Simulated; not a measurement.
# ScMn4C8, a composed functional: a self-consistent calculation at fixed positions

Program: an electronic-structure code (development build), plane waves with its own PAW datasets. The cell is a known structure type with other elements put in, at an estimated volume. It was generated, and needn't be a real material.

## Input

Lengths are in Å, energies in eV and positions fractional. Keys for the starting density, mixing and convergence are left out.

```yaml
crystal:
  lattice:
    - [0.0, 0.0, 4.560646]
    - [3.951527, -3.951527, 2.280323]
    - [3.951527, 3.951527, -2.280323]
  atoms:
    - { symbol: Sc, position: [0.0, 0.0, 0.0] }
    - { symbol: Mn, position: [0.5, 0.0, 0.5] }
    - { symbol: Mn, position: [0.5, 0.5, 0.0] }
    - { symbol: Mn, position: [0.0, 0.0, 0.5] }
    - { symbol: Mn, position: [0.0, 0.5, 0.0] }
    - { symbol: C, position: [0.5, 0.781, 0.781] }
    - { symbol: C, position: [0.281, 0.219, 0.781] }
    - { symbol: C, position: [0.5, 0.219, 0.219] }
    - { symbol: C, position: [0.719, 0.781, 0.219] }
    - { symbol: C, position: [0.0, 0.3378, 0.3378] }
    - { symbol: C, position: [0.3378, 0.6622, 0.3378] }
    - { symbol: C, position: [0.0, 0.6622, 0.6622] }
    - { symbol: C, position: [0.6622, 0.3378, 0.6622] }
kpoints:
  mp_grid: { grid: [5, 3, 3], shift: [0.0, 0.0, 0.0] }
magnetization:
  spin_polarized: false
scf:
  occupations: { method: tetrahedron }
  lower_state_search: "off"
hamiltonian:
  pseudopotentials: { kind: paw }
  xc:
    exchange: { pbe: { weight: 1.0, kappa: 0.96, mu: 0.1174 } }
    correlation: pbe
basis:
  ecutwfc: 420
```

## Result

- Free energy: -19495.6130 eV per cell, -1499.6625 eV per atom (its zero depends on the PAW datasets)
- Valence electrons: 103
- k-points at the start of the run: 16
- Spin: not polarised

Electrons near each atom are the smooth valence density's integral over a sphere (radii in Å: Sc 1.40, Mn 1.40, C 1.06). The spheres may overlap, only waves up to 11 Å⁻¹ are summed, and the values aren't ionic charges.

| Atom | Electrons |
|---|---|
| Sc 1 | 9.44 |
| Mn 2 | 14.91 |
| Mn 3 | 14.91 |
| Mn 4 | 14.91 |
| Mn 5 | 14.91 |
| C 6 | 3.27 |
| C 7 | 3.27 |
| C 8 | 3.27 |
| C 9 | 3.27 |
| C 10 | 3.18 |
| C 11 | 3.18 |
| C 12 | 3.18 |
| C 13 | 3.18 |

Long-wave Fourier components of the smooth valence density, as its integral over the cell times exp(-iG·r), in electrons:

| h k l | d, Å | Re | Im |
|---|---|---|---|
| 0 0 1 | 5.588 | 4.52 | 0.00 |
| 0 1 0 | 5.588 | 4.52 | 0.00 |
| 0 1 1 | 3.951 | -36.5 | 0.00 |
| 0 1 -1 | 3.951 | -36.5 | 0.00 |
| 1 0 0 | 3.950 | 3.59 | 0.00 |
| 1 0 -1 | 3.950 | 3.58 | 0.00 |
| 1 1 0 | 3.950 | 3.58 | 0.00 |
| 1 1 -1 | 3.950 | 3.58 | 0.00 |
| 0 0 2 | 2.794 | 34.5 | 0.00 |
| 0 2 0 | 2.794 | 34.5 | 0.00 |
| 1 0 1 | 2.794 | 4.90 | 0.00 |
| 1 0 -2 | 2.794 | 4.90 | 0.00 |
| 1 1 1 | 2.794 | 4.90 | 0.00 |
| 1 1 -2 | 2.794 | 4.90 | 0.00 |

This state isn't known to be the ground state.
